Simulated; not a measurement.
# Ca2Au4Ge4, a composed functional: a self-consistent calculation at fixed positions

Program: an electronic-structure code (development build), plane waves with its own PAW datasets. The cell is strained, with displaced atoms. It was generated, and needn't be a real material.

## Input

Lengths are in Å, energies in eV and positions fractional. Keys for the starting density, mixing and convergence are left out.

```yaml
crystal:
  lattice:
    - [-2.286086, 6.624233, 5.044574]
    - [4.506546, -0.038429, 0.021505]
    - [2.209228, 2.205524, -5.074539]
  atoms:
    - { symbol: Ca, position: [0.99231, 0.982498, 0.993443] }
    - { symbol: Ca, position: [0.499461, 0.02261, 0.458752] }
    - { symbol: Au, position: [0.375131, 0.261017, 0.829565] }
    - { symbol: Au, position: [0.856927, 0.322378, 0.31666] }
    - { symbol: Au, position: [0.13139, 0.798817, 0.585233] }
    - { symbol: Au, position: [0.625985, 0.729248, 0.155357] }
    - { symbol: Ge, position: [0.21369, 0.37606, 0.431945] }
    - { symbol: Ge, position: [0.691631, 0.32906, 0.937751] }
    - { symbol: Ge, position: [0.284057, 0.573367, 0.045658] }
    - { symbol: Ge, position: [0.781758, 0.587658, 0.544695] }
kpoints:
  mp_grid: { grid: [3, 4, 4], shift: [0.5, 0.0, 0.0] }
magnetization:
  spin_polarized: false
scf:
  occupations: { method: cold, width: 0.011 }
  lower_state_search: "off"
hamiltonian:
  pseudopotentials: { kind: paw }
  xc:
    exchange: { pbe: { weight: 1.0, kappa: 1.109, mu: 0.2353 } }
    correlation: lda
basis:
  ecutwfc: 420
```

## Result

- Free energy: -74161.3761 eV per cell, -7416.1376 eV per atom (its zero depends on the PAW datasets)
- Energy extrapolated to zero smearing: -74161.3761 eV per cell
- Valence electrons: 152
- k-points at the start of the run: 26
- Spin: not polarised

Electrons near each atom are the smooth valence density's integral over a sphere (radii in Å: Ca 1.40, Au 1.40, Ge 1.40). The spheres may overlap, only waves up to 11 Å⁻¹ are summed, and the values aren't ionic charges.

| Atom | Electrons |
|---|---|
| Ca 1 | 8.38 |
| Ca 2 | 8.46 |
| Au 3 | 18.09 |
| Au 4 | 18.13 |
| Au 5 | 18.00 |
| Au 6 | 18.15 |
| Ge 7 | 13.41 |
| Ge 8 | 13.41 |
| Ge 9 | 13.12 |
| Ge 10 | 13.41 |

Long-wave Fourier components of the smooth valence density, as its integral over the cell times exp(-iG·r), in electrons:

| h k l | d, Å | Re | Im |
|---|---|---|---|
| 1 0 0 | 8.077 | -3.88 | 0.82 |
| 0 0 1 | 5.390 | -3.30 | -7.95 |
| 1 0 -1 | 5.077 | -41.6 | 8.01 |
| 0 1 0 | 4.133 | -24.2 | -6.39 |
| 1 -1 -1 | 4.104 | -19.2 | 6.50 |
| 1 0 1 | 4.058 | -1.01 | 1.26 |
| 2 0 0 | 4.038 | -29.6 | -3.02 |
| 1 -1 0 | 3.973 | 0.88 | -10.2 |
| 0 1 1 | 3.907 | 4.93 | 2.06 |
| 2 0 -1 | 3.681 | 7.15 | 1.79 |
| 2 -1 -1 | 3.453 | 5.92 | 3.85 |
| 1 1 0 | 3.443 | 1.80 | -0.09 |
| 2 -1 0 | 3.181 | 4.35 | -13.6 |
| 1 1 1 | 3.127 | -0.97 | 12.9 |

This state isn't known to be the ground state.
